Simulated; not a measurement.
# MnSe6S, r2SCAN: a self-consistent calculation at fixed positions

Program: an electronic-structure code (development build), plane waves with its own PAW datasets. The cell is a crystal's, with a point defect. It was generated, and needn't be a real material.

## Input

Lengths are in Å, energies in eV and positions fractional. Keys for the starting density, mixing and convergence are left out.

```yaml
crystal:
  lattice:
    - [3.208978, 5.647877, -0.034786]
    - [-3.151625, 5.614764, 0.029113]
    - [-3.2291, 1.857556, 5.867523]
  atoms:
    - { symbol: Mn, position: [0.99063, 0.006334, 0.030618] }
    - { symbol: Se, position: [0.368172, 0.863797, 0.243715] }
    - { symbol: Se, position: [0.735275, 0.239449, 0.205589] }
    - { symbol: Se, position: [0.041751, 0.573036, 0.237915] }
    - { symbol: Se, position: [0.638882, 0.144136, 0.764692] }
    - { symbol: Se, position: [0.22144, 0.819418, 0.79984] }
    - { symbol: Se, position: [0.932703, 0.390617, 0.74964] }
    - { symbol: S, position: [0.361283, 0.31693, 0.041036] }
kpoints:
  mp_grid: { grid: [4, 4, 3], shift: [0.5, 0.0, 0.0] }
magnetization:
  spin_polarized: false
scf:
  occupations: { method: methfessel_paxton, width: 0.0378 }
  lower_state_search: "off"
hamiltonian:
  pseudopotentials: { kind: paw }
  xc: r2scan
basis:
  ecutwfc: 500
```

## Result

- Free energy: -37674.9690 eV per cell, -4709.3711 eV per atom (its zero depends on the PAW datasets)
- Energy extrapolated to zero smearing: -37674.9690 eV per cell
- Valence electrons: 117
- k-points at the start of the run: 24
- Spin: not polarised

Electrons near each atom are the smooth valence density's integral over a sphere (radii in Å: Mn 1.40, Se 1.40, S 1.32). The spheres may overlap, only waves up to 11 Å⁻¹ are summed, and the values aren't ionic charges.

| Atom | Electrons |
|---|---|
| Mn 1 | 15.23 |
| Se 2 | 14.83 |
| Se 3 | 14.85 |
| Se 4 | 14.83 |
| Se 5 | 14.75 |
| Se 6 | 14.81 |
| Se 7 | 14.93 |
| S 8 | 5.14 |

Long-wave Fourier components of the smooth valence density, as its integral over the cell times exp(-iG·r), in electrons:

| h k l | d, Å | Re | Im |
|---|---|---|---|
| 0 0 1 | 5.836 | 28.9 | -3.90 |
| 1 1 0 | 5.362 | 26.1 | -0.54 |
| 0 1 1 | 5.285 | 23.2 | -0.67 |
| 1 0 0 | 5.274 | 19.1 | 0.05 |
| 1 1 1 | 4.734 | 18.6 | 7.68 |
| 1 0 -1 | 4.733 | 14.5 | -3.87 |
| 0 1 0 | 4.630 | 12.2 | -8.28 |
| 1 1 -1 | 3.457 | 15.5 | 1.06 |
| 0 1 2 | 3.457 | -1.45 | 2.26 |
| 1 0 1 | 3.410 | 5.53 | -0.45 |
| 2 1 0 | 3.248 | -16.0 | -0.66 |
| 1 2 1 | 3.218 | -33.7 | -5.56 |
| 1 -1 -1 | 3.180 | 3.43 | -1.44 |
| 1 0 -2 | 2.987 | -7.17 | 0.37 |

This state isn't known to be the ground state.
